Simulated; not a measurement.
# Ag2Si2, r2SCAN: a self-consistent calculation at fixed positions

Program: an electronic-structure code (development build), plane waves with its own PAW datasets. The cell is a crystal's, with a point defect. It was generated, and needn't be a real material.

## Input

Lengths are in Å, energies in eV and positions fractional. Keys for the starting density, mixing and convergence are left out.

```yaml
crystal:
  lattice:
    - [-0.037916, 4.134638, 0.072401]
    - [4.349897, -0.037916, -0.209376]
    - [2.410847, 1.960233, -5.405461]
  atoms:
    - { symbol: Ag, position: [0.765141, 0.262291, 0.500561] }
    - { symbol: Ag, position: [0.254763, 0.760066, 0.496785] }
    - { symbol: Si, position: [0.370179, 0.376661, 0.233206] }
    - { symbol: Si, position: [0.626369, 0.647529, 0.750012] }
kpoints:
  mp_grid: { grid: [5, 5, 4], shift: [0.5, 0.0, 0.5] }
magnetization:
  spin_polarized: false
scf:
  occupations: { method: fermi_dirac }
  lower_state_search: "off"
hamiltonian:
  pseudopotentials: { kind: paw }
  xc: r2scan
basis:
  ecutwfc: 500
```

## Result

- Free energy: -16483.2983 eV per cell, -4120.8246 eV per atom (its zero depends on the PAW datasets)
- Energy extrapolated to zero smearing: -16483.2645 eV per cell
- Valence electrons: 46
- k-points at the start of the run: 50
- Spin: not polarised

Electrons near each atom are the smooth valence density's integral over a sphere (radii in Å: Ag 1.40, Si 1.40). The spheres may overlap, only waves up to 11 Å⁻¹ are summed, and the values aren't ionic charges.

| Atom | Electrons |
|---|---|
| Ag 1 | 18.25 |
| Ag 2 | 18.26 |
| Si 3 | 3.20 |
| Si 4 | 3.28 |

Long-wave Fourier components of the smooth valence density, as its integral over the cell times exp(-iG·r), in electrons:

| h k l | d, Å | Re | Im |
|---|---|---|---|
| 0 0 1 | 5.316 | -32.6 | -0.25 |
| 0 1 1 | 4.154 | -2.55 | 0.04 |
| 1 0 0 | 3.895 | -1.51 | -0.08 |
| 0 1 0 | 3.886 | -2.50 | 0.19 |
| 1 0 1 | 3.810 | -3.87 | -0.10 |
| 1 -1 0 | 3.014 | -23.2 | 0.00 |
| 1 1 1 | 2.968 | -22.8 | 3.09 |
| 0 1 2 | 2.881 | 0.36 | 0.06 |
| 1 0 -1 | 2.735 | 0.51 | 0.01 |
| 1 -1 -1 | 2.730 | 23.5 | -0.03 |
| 0 0 2 | 2.658 | 21.6 | 0.25 |
| 1 0 2 | 2.648 | 2.08 | 0.04 |
| 1 1 2 | 2.639 | 22.7 | -2.63 |
| 0 1 -1 | 2.624 | 0.79 | -0.10 |

This state isn't known to be the ground state.
